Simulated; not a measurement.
# As2Li2O6, PBE: a self-consistent calculation at fixed positions

Program: an electronic-structure code (development build), plane waves with its own PAW datasets. The cell is a slab in vacuum. It was generated, and needn't be a real material.

## Input

Lengths are in Å, energies in eV and positions fractional. Keys for the starting density, mixing and convergence are left out.

```yaml
crystal:
  lattice:
    - [4.85383, 0.0, 0.0]
    - [0.404375, -7.408614, 0.0]
    - [0.0, 0.0, 19.55078632]
  atoms:
    - { symbol: As, position: [0.711382, 0.347633, 0.53405224] }
    - { symbol: As, position: [0.777517, 0.088908, 0.45172721] }
    - { symbol: Li, position: [0.739098, 0.597309, 0.43476512] }
    - { symbol: Li, position: [0.707424, 0.845777, 0.56523488] }
    - { symbol: O, position: [0.066728, 0.489684, 0.51880722] }
    - { symbol: O, position: [0.601581, 0.305114, 0.45359278] }
    - { symbol: O, position: [0.565419, 0.604488, 0.54676434] }
    - { symbol: O, position: [0.414044, 0.965214, 0.49578308] }
    - { symbol: O, position: [0.859608, 0.115531, 0.54418392] }
    - { symbol: O, position: [0.919353, 0.857315, 0.45631328] }
kpoints:
  mp_grid: { grid: [4, 3, 1], shift: [0.5, 0.0, 0.0] }
magnetization:
  spin_polarized: false
scf:
  occupations: { method: fermi_dirac }
  lower_state_search: "off"
hamiltonian:
  pseudopotentials: { kind: paw }
  xc: pbe
efield:
  axis: 3
  dipole_correction: true
basis:
  ecutwfc: 420
```

## Result

- Free energy: -13515.3013 eV per cell, -1351.5301 eV per atom (its zero depends on the PAW datasets)
- Energy extrapolated to zero smearing: -13515.1475 eV per cell
- Valence electrons: 72
- k-points at the start of the run: 6
- Spin: not polarised

Electrons near each atom are the smooth valence density's integral over a sphere (radii in Å: As 1.40, Li 1.40, O 0.95). The spheres may overlap, only waves up to 11 Å⁻¹ are summed, and the values aren't ionic charges.

| Atom | Electrons |
|---|---|
| As 1 | 15.07 |
| As 2 | 15.07 |
| Li 3 | 2.49 |
| Li 4 | 2.80 |
| O 5 | 5.34 |
| O 6 | 5.85 |
| O 7 | 5.41 |
| O 8 | 5.33 |
| O 9 | 5.67 |
| O 10 | 5.51 |

Long-wave Fourier components of the smooth valence density, as the integral over the cell of the density times exp(-iG·r), in electrons:

| h k l | d, Å | Re | Im |
|---|---|---|---|
| 0 0 1 | 19.551 | -68.8 | -0.67 |
| 0 0 2 | 9.775 | 59.9 | 1.04 |
| 0 1 0 | 7.409 | 4.37 | -15.0 |
| 0 1 1 | 6.928 | -4.32 | 9.24 |
| 0 1 -1 | 6.928 | -3.76 | 19.7 |
| 0 0 3 | 6.517 | -46.9 | -0.94 |
| 0 1 2 | 5.904 | 3.50 | -3.10 |
| 0 1 -2 | 5.904 | 2.76 | -22.9 |
| 0 1 3 | 4.893 | -1.99 | -2.76 |
| 0 1 -3 | 4.893 | -1.68 | 24.2 |
| 0 0 4 | 4.888 | 31.6 | 0.32 |
| 1 0 0 | 4.847 | -2.31 | 35.3 |
| 1 0 1 | 4.704 | 3.41 | -34.7 |
| 1 0 -1 | 4.704 | 1.04 | -32.1 |

This state isn't known to be the ground state.
